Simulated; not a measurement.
# Y2Ta2C8, PBE: a self-consistent calculation at fixed positions

Program: an electronic-structure code (development build), plane waves with its own PAW datasets. The cell is a known structure type with other elements put in, then strained and with its atoms displaced. It was generated, and needn't be a real material.

## Input

Lengths are in Å, energies in eV and positions fractional. Keys for the starting density, mixing and convergence are left out.

```yaml
crystal:
  lattice:
    - [5.263933, -0.013982, 0.015738]
    - [-0.014402, 5.421274, -0.019503]
    - [-0.555009, -0.016654, 5.073385]
  atoms:
    - { symbol: "Y", position: [0.250016, 0.765617, 0.004932] }
    - { symbol: "Y", position: [0.75421, 0.236113, 0.001542] }
    - { symbol: Ta, position: [0.246684, 0.311242, 0.504395] }
    - { symbol: Ta, position: [0.741491, 0.695051, 0.49144] }
    - { symbol: C, position: [0.490259, 0.460609, 0.26839] }
    - { symbol: C, position: [0.013496, 0.448885, 0.733979] }
    - { symbol: C, position: [0.508634, 0.53695, 0.734931] }
    - { symbol: C, position: [0.987304, 0.536042, 0.273015] }
    - { symbol: C, position: [0.075531, 0.064353, 0.259441] }
    - { symbol: C, position: [0.409597, 0.065689, 0.731799] }
    - { symbol: C, position: [0.912144, 0.933071, 0.734103] }
    - { symbol: C, position: [0.57455, 0.926615, 0.258073] }
kpoints:
  mp_grid: { grid: [4, 4, 4], shift: [0.0, 0.0, 0.0] }
magnetization:
  spin_polarized: false
scf:
  occupations: { method: tetrahedron }
  lower_state_search: "off"
hamiltonian:
  pseudopotentials: { kind: paw }
  xc: pbe
basis:
  ecutwfc: 420
```

## Result

- Free energy: -29547.2202 eV per cell, -2462.2683 eV per atom (its zero depends on the PAW datasets)
- Valence electrons: 80
- k-points at the start of the run: 36
- Spin: not polarised

Electrons near each atom are the smooth valence density's integral over a sphere (radii in Å: Y 1.40, Ta 1.40, C 1.06). The spheres may overlap, only waves up to 11 Å⁻¹ are summed, and the values aren't ionic charges.

| Atom | Electrons |
|---|---|
| Y 1 | 9.41 |
| Y 2 | 9.40 |
| Ta 3 | 12.50 |
| Ta 4 | 12.44 |
| C 5 | 3.77 |
| C 6 | 3.77 |
| C 7 | 3.75 |
| C 8 | 3.79 |
| C 9 | 3.64 |
| C 10 | 3.65 |
| C 11 | 3.65 |
| C 12 | 3.74 |

Long-wave Fourier components of the smooth valence density, as its integral over the cell times exp(-iG·r), in electrons:

| h k l | d, Å | Re | Im |
|---|---|---|---|
| 0 1 0 | 5.421 | -6.52 | -0.02 |
| 1 0 0 | 5.234 | -0.11 | -0.11 |
| 0 0 1 | 5.075 | -6.06 | -0.61 |
| 1 0 -1 | 3.853 | -0.34 | -0.03 |
| 1 -1 0 | 3.777 | 4.82 | 1.35 |
| 1 1 0 | 3.754 | -4.40 | -0.98 |
| 0 1 -1 | 3.718 | 6.36 | -0.17 |
| 0 1 1 | 3.692 | 8.48 | 0.01 |
| 1 0 1 | 3.465 | 0.99 | 0.14 |
| 1 1 -1 | 3.142 | 25.7 | 0.07 |
| 1 -1 -1 | 3.139 | -25.0 | -0.77 |
| 1 -1 1 | 2.931 | -21.8 | -0.29 |
| 1 1 1 | 2.908 | 21.0 | -0.17 |
| 0 2 0 | 2.711 | -5.23 | 1.06 |

This state isn't known to be the ground state.
